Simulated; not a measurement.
# ScC2Ni, revPBE0: a self-consistent calculation at fixed positions

Program: an electronic-structure code (development build), plane waves with its own PAW datasets. The cell is a known structure type with other elements put in, then strained and with its atoms displaced. It was generated, and needn't be a real material.

## Input

Lengths are in Å, energies in eV and positions fractional. Keys for the starting density, mixing and convergence are left out.

```yaml
crystal:
  lattice:
    - [-3.395949, -0.015561, 0.019956]
    - [-0.02674, -2.096899, 2.837305]
    - [-0.00707, 2.07736, 2.822727]
  atoms:
    - { symbol: Sc, position: [0.018257, 0.008646, 0.993399] }
    - { symbol: C, position: [0.503215, 0.144965, 0.459548] }
    - { symbol: C, position: [0.502206, 0.4574, 0.125608] }
    - { symbol: Ni, position: [0.489913, 0.612507, 0.616905], spin: 2.0 }
kpoints:
  mp_grid: { grid: [3, 3, 3], shift: [0, 0, 0] }
magnetization:
  spin_polarized: true
scf:
  occupations: { method: cold, width: 0.0102 }
hamiltonian:
  pseudopotentials: { kind: paw }
  xc: revpbe0
basis:
  ecutwfc: 420
```

## Result

The hybrid ran on the mesh above. Its free energy and density were then corrected to a 5×5×5 mesh, by adding the change that a revPBE run showed between the two meshes.

- Free energy: -8483.1764 eV per cell, -2120.7941 eV per atom (its zero depends on the PAW datasets)
- Valence electrons: 37
- k-points at the start of the run: 14
- Spin: collinear
- Total spin moment of the cell: about 0.0 μB

Electrons near each atom are the smooth valence density's integral over a sphere (radii in Å: Sc 1.40, C 1.06, Ni 1.38). The spheres may overlap, only waves up to 11 Å⁻¹ are summed, and the values aren't ionic charges. The spin moments are the program's own, from other spheres that don't overlap.

| Atom | Electrons | Spin moment, μB |
|---|---|---|
| Sc 1 | 9.64 | 0.01 |
| C 2 | 4.52 | 0.00 |
| C 3 | 4.58 | 0.00 |
| Ni 4 | 19.41 | 0.01 |

Long-wave Fourier components of the smooth valence density, as its integral over the cell times exp(-iG·r), in electrons:

| h k l | d, Å | Re | Im |
|---|---|---|---|
| 1 0 0 | 3.396 | -12.8 | -1.64 |
| 0 1 0 | 3.370 | -4.97 | 6.24 |
| 0 0 1 | 3.348 | -4.48 | 7.45 |
| 0 1 1 | 2.830 | 3.92 | -10.8 |
| 1 1 0 | 2.410 | 15.3 | -6.21 |
| 1 0 -1 | 2.385 | 13.7 | 6.09 |
| 1 0 1 | 2.384 | 14.8 | -6.16 |
| 1 -1 0 | 2.375 | 14.1 | 6.17 |
| 1 1 1 | 2.187 | 4.80 | 8.76 |
| 1 -1 -1 | 2.161 | 6.16 | -9.99 |
| 0 1 -1 | 2.087 | 13.8 | -0.03 |
| 1 1 -1 | 1.785 | -5.26 | -1.62 |
| 1 -1 1 | 1.771 | -5.21 | -0.34 |
| 0 2 1 | 1.724 | 8.90 | 8.06 |

This state isn't known to be the ground state.
